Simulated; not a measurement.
# Sc2, a composed functional: a self-consistent calculation at fixed positions

Program: an electronic-structure code (development build), plane waves with its own PAW datasets. The cell is a known structure type with other elements put in, at an estimated volume. It was generated, and needn't be a real material.

## Input

Lengths are in Å, energies in eV and positions fractional. Keys for the starting density, mixing and convergence are left out.

```yaml
crystal:
  lattice:
    - [1.650601, 2.858919, 0.0]
    - [-1.650601, 2.858919, 0.0]
    - [0.0, 0.0, 5.243876]
  atoms:
    - { symbol: Sc, position: [0.33333, 0.33334, 0.25] }
    - { symbol: Sc, position: [0.66666, 0.66667, 0.75] }
kpoints:
  mp_grid: { grid: [4, 4, 2], shift: [0, 0, 0] }
magnetization:
  spin_polarized: false
scf:
  occupations: { method: fermi_dirac }
hamiltonian:
  pseudopotentials: { kind: paw }
  xc: { exchange: pbe, correlation: pbe, exx: { coeff: 0.162 } }
basis:
  ecutwfc: 420
```

## Result

The hybrid ran on the mesh above. Its free energy and density were then corrected to a 6×6×4 mesh, by adding the change that a PBE run showed between the two meshes.

- Free energy: -4272.0318 eV per cell, -2136.0159 eV per atom (its zero depends on the PAW datasets)
- Valence electrons: 22
- k-points at the start of the run: 8
- Spin: not polarised

Electrons near each atom are the smooth valence density's integral over a sphere (radii in Å: Sc 1.40). The spheres may overlap, only waves up to 11 Å⁻¹ are summed, and the values aren't ionic charges.

| Atom | Electrons |
|---|---|
| Sc 1 | 9.42 |
| Sc 2 | 9.42 |

Long-wave Fourier components of the smooth valence density, as its integral over the cell times exp(-iG·r), in electrons:

| h k l | d, Å | Re | Im |
|---|---|---|---|
| 0 1 0 | 2.859 | -5.96 | 0.00 |
| 1 0 0 | 2.859 | -5.96 | 0.00 |
| 1 1 0 | 2.859 | -5.96 | 0.00 |
| 0 0 2 | 2.622 | -11.0 | 0.00 |
| 0 1 1 | 2.510 | -9.12 | 0.00 |
| 0 1 -1 | 2.510 | 9.12 | 0.00 |
| 1 0 1 | 2.510 | -9.12 | 0.00 |
| 1 0 -1 | 2.510 | 9.12 | 0.00 |
| 1 1 1 | 2.510 | 9.12 | 0.00 |
| 1 1 -1 | 2.510 | -9.12 | 0.00 |
| 0 1 2 | 1.932 | 3.98 | 0.00 |
| 0 1 -2 | 1.932 | 3.98 | 0.00 |
| 1 0 2 | 1.932 | 3.98 | 0.00 |
| 1 0 -2 | 1.932 | 3.98 | 0.00 |

This state isn't known to be the ground state.
